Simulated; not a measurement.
# Zn2Bi2Ba2, PBE: a self-consistent calculation at fixed positions

Program: an electronic-structure code (development build), plane waves with its own PAW datasets. The cell is a known structure type with other elements put in, at an estimated volume. It was generated, and needn't be a real material.

## Input

Lengths are in Å, energies in eV and positions fractional. Keys for the starting density, mixing and convergence are left out.

```yaml
crystal:
  lattice:
    - [4.808853, 0.0, 0.0]
    - [-2.404427, 4.164591, 0.0]
    - [0.0, 0.0, 9.737903]
  atoms:
    - { symbol: Zn, position: [0.3333, 0.6667, 0.75] }
    - { symbol: Zn, position: [0.6666, 0.3333, 0.25] }
    - { symbol: Bi, position: [0.3333, 0.6667, 0.25] }
    - { symbol: Bi, position: [0.6666, 0.3333, 0.75] }
    - { symbol: Ba, position: [0.0, 0.0, 0.0] }
    - { symbol: Ba, position: [0.0, 0.0, 0.5] }
kpoints:
  mp_grid: { grid: [4, 4, 2], shift: [0.0, 0.0, 0.0] }
magnetization:
  spin_polarized: false
scf:
  occupations: { method: gaussian, width: 0.0254 }
  lower_state_search: "off"
hamiltonian:
  pseudopotentials: { kind: paw }
  xc: pbe
basis:
  ecutwfc: 420
```

## Result

- Free energy: -43333.4175 eV per cell, -7222.2362 eV per atom (its zero depends on the PAW datasets)
- Energy extrapolated to zero smearing: -43333.4142 eV per cell
- Valence electrons: 74
- k-points at the start of the run: 14
- Spin: not polarised

Electrons near each atom are the smooth valence density's integral over a sphere (radii in Å: Zn 1.40, Bi 1.40, Ba 1.40). The spheres may overlap, only waves up to 11 Å⁻¹ are summed, and the values aren't ionic charges.

| Atom | Electrons |
|---|---|
| Zn 1 | 11.16 |
| Zn 2 | 11.16 |
| Bi 3 | 12.95 |
| Bi 4 | 12.95 |
| Ba 5 | 7.39 |
| Ba 6 | 7.39 |

Long-wave Fourier components of the smooth valence density, as its integral over the cell times exp(-iG·r), in electrons:

| h k l | d, Å | Re | Im |
|---|---|---|---|
| 0 0 2 | 4.869 | -31.0 | 0.00 |
| 0 1 0 | 4.165 | -9.51 | 0.00 |
| 1 0 0 | 4.165 | -9.51 | -0.01 |
| 1 -1 0 | 4.165 | -9.51 | -0.01 |
| 0 1 1 | 3.829 | 0.78 | 0.00 |
| 0 1 -1 | 3.829 | -0.78 | 0.00 |
| 1 0 1 | 3.829 | -0.78 | 0.00 |
| 1 0 -1 | 3.829 | 0.78 | 0.00 |
| 1 -1 1 | 3.829 | 0.78 | 0.00 |
| 1 -1 -1 | 3.829 | -0.78 | 0.00 |
| 0 1 2 | 3.165 | 24.5 | 0.00 |
| 0 1 -2 | 3.165 | 24.5 | 0.00 |
| 1 0 2 | 3.165 | 24.5 | 0.01 |
| 1 0 -2 | 3.165 | 24.5 | 0.01 |

This state isn't known to be the ground state.
